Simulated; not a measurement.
# Zn5BP4, r2SCAN: a self-consistent calculation at fixed positions

Program: an electronic-structure code (development build), plane waves with its own PAW datasets. The cell is a crystal's, with a point defect. It was generated, and needn't be a real material.

## Input

Lengths are in Å, energies in eV and positions fractional. Keys for the starting density, mixing and convergence are left out.

```yaml
crystal:
  lattice:
    - [5.588606, 0.017522, -0.00649]
    - [0.017522, 5.637885, -0.023407]
    - [-0.00649, -0.023407, 5.451661]
  atoms:
    - { symbol: Zn, position: [0.003808, 0.532746, 0.470892] }
    - { symbol: Zn, position: [0.0266, 0.517733, 0.020365] }
    - { symbol: Zn, position: [0.522502, 0.008156, 0.515956] }
    - { symbol: Zn, position: [0.013991, 0.017231, 0.504909] }
    - { symbol: B, position: [0.539766, 0.961173, 0.036628] }
    - { symbol: Zn, position: [0.442173, 0.501407, 0.019887] }
    - { symbol: P, position: [0.259532, 0.265974, 0.259636] }
    - { symbol: P, position: [0.210714, 0.705688, 0.755198] }
    - { symbol: P, position: [0.701735, 0.738715, 0.300585] }
    - { symbol: P, position: [0.75666, 0.241712, 0.720619] }
kpoints:
  mp_grid: { grid: [3, 3, 4], shift: [0.0, 0.0, 0.5] }
magnetization:
  spin_polarized: false
scf:
  occupations: { method: fermi_dirac }
  lower_state_search: "off"
hamiltonian:
  pseudopotentials: { kind: paw }
  xc: r2scan
total_charge: -1
basis:
  ecutwfc: 500
```

## Result

- Free energy: -19808.3191 eV per cell, -1980.8319 eV per atom (its zero depends on the PAW datasets)
- Energy extrapolated to zero smearing: -19808.2947 eV per cell
- Valence electrons: 84
- k-points at the start of the run: 18
- Spin: not polarised

Electrons near each atom are the smooth valence density's integral over a sphere (radii in Å: Zn 1.40, B 1.15, P 1.39). The spheres may overlap, only waves up to 11 Å⁻¹ are summed, and the values aren't ionic charges.

| Atom | Electrons |
|---|---|
| Zn 1 | 11.92 |
| Zn 2 | 11.81 |
| Zn 3 | 11.74 |
| Zn 4 | 11.53 |
| B 5 | 2.31 |
| Zn 6 | 11.73 |
| P 7 | 4.92 |
| P 8 | 5.09 |
| P 9 | 4.98 |
| P 10 | 4.76 |

Long-wave Fourier components of the smooth valence density, as its integral over the cell times exp(-iG·r), in electrons:

| h k l | d, Å | Re | Im |
|---|---|---|---|
| 0 1 0 | 5.638 | -9.61 | 2.13 |
| 1 0 0 | 5.588 | 8.70 | -4.74 |
| 0 0 1 | 5.452 | -10.2 | -3.50 |
| 1 1 0 | 3.981 | -11.5 | 9.10 |
| 1 -1 0 | 3.957 | -11.6 | 5.38 |
| 0 1 -1 | 3.936 | -27.2 | -3.70 |
| 1 0 -1 | 3.907 | -9.31 | -5.81 |
| 0 1 1 | 3.902 | -26.0 | 5.86 |
| 1 0 1 | 3.898 | -11.3 | -6.43 |
| 1 1 -1 | 3.227 | 7.72 | -5.49 |
| 1 -1 1 | 3.209 | 6.67 | -2.17 |
| 1 1 1 | 3.204 | 6.55 | 12.7 |
| 1 -1 -1 | 3.196 | 5.60 | 11.4 |
| 0 2 0 | 2.819 | 34.7 | -8.20 |

This state isn't known to be the ground state.
